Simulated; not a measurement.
# LuO6RuBa2, PBE: a self-consistent calculation at fixed positions

Program: an electronic-structure code (development build), plane waves with its own PAW datasets. The cell is strained, with displaced atoms. It was generated, and needn't be a real material.

## Input

Lengths are in Å, energies in eV and positions fractional. Keys for the starting density, mixing and convergence are left out.

```yaml
crystal:
  lattice:
    - [-0.200218, 4.141707, 4.03399]
    - [3.966046, -0.015454, 3.849227]
    - [4.07413, 4.065028, -0.123538]
  atoms:
    - { symbol: Lu, position: [0.996838, 0.984987, 0.999578] }
    - { symbol: O, position: [0.761685, 0.250178, 0.259855] }
    - { symbol: O, position: [0.252768, 0.745591, 0.264449] }
    - { symbol: O, position: [0.237208, 0.741184, 0.733466] }
    - { symbol: O, position: [0.7475, 0.24987, 0.726485] }
    - { symbol: O, position: [0.231513, 0.265677, 0.754473] }
    - { symbol: O, position: [0.743048, 0.722754, 0.259488] }
    - { symbol: Ru, position: [0.511522, 0.504278, 0.49307] }
    - { symbol: Ba, position: [0.268516, 0.271486, 0.24729] }
    - { symbol: Ba, position: [0.744048, 0.77188, 0.747603] }
kpoints:
  mp_grid: { grid: [4, 4, 4], shift: [0.5, 0.0, 0.5] }
magnetization:
  spin_polarized: false
scf:
  occupations: { method: fermi_dirac }
  lower_state_search: "off"
hamiltonian:
  pseudopotentials: { kind: paw }
  xc: pbe
basis:
  ecutwfc: 420
```

## Result

- Free energy: -35922.8292 eV per cell, -3592.2829 eV per atom (its zero depends on the PAW datasets)
- Energy extrapolated to zero smearing: -35922.7092 eV per cell
- Valence electrons: 97
- k-points at the start of the run: 32
- Spin: not polarised

Electrons near each atom are the smooth valence density's integral over a sphere (radii in Å: Lu 1.40, O 0.95, Ru 1.40, Ba 1.40). The spheres may overlap, only waves up to 11 Å⁻¹ are summed, and the values aren't ionic charges.

| Atom | Electrons |
|---|---|
| Lu 1 | 23.60 |
| O 2 | 5.68 |
| O 3 | 5.69 |
| O 4 | 5.71 |
| O 5 | 5.72 |
| O 6 | 5.68 |
| O 7 | 5.81 |
| Ru 8 | 15.93 |
| Ba 9 | 7.43 |
| Ba 10 | 7.43 |

Long-wave Fourier components of the smooth valence density, as its integral over the cell times exp(-iG·r), in electrons:

| h k l | d, Å | Re | Im |
|---|---|---|---|
| 1 0 0 | 4.885 | 8.54 | 1.33 |
| 0 0 1 | 4.766 | 6.06 | -0.49 |
| 0 1 0 | 4.596 | 6.41 | 2.16 |
| 1 1 1 | 4.575 | 4.92 | 2.62 |
| 0 1 1 | 4.111 | 31.2 | 3.30 |
| 1 0 1 | 4.110 | 31.3 | 0.71 |
| 1 1 0 | 3.994 | 31.3 | 2.20 |
| 1 0 -1 | 2.979 | 24.3 | -2.39 |
| 1 -1 0 | 2.938 | 23.8 | -0.34 |
| 2 1 1 | 2.885 | 23.0 | -1.33 |
| 1 1 2 | 2.876 | 23.8 | 0.04 |
| 0 1 -1 | 2.845 | 23.2 | -0.54 |
| 1 2 1 | 2.762 | 22.1 | -0.03 |
| 1 -1 -1 | 2.545 | 10.0 | -0.38 |

This state isn't known to be the ground state.
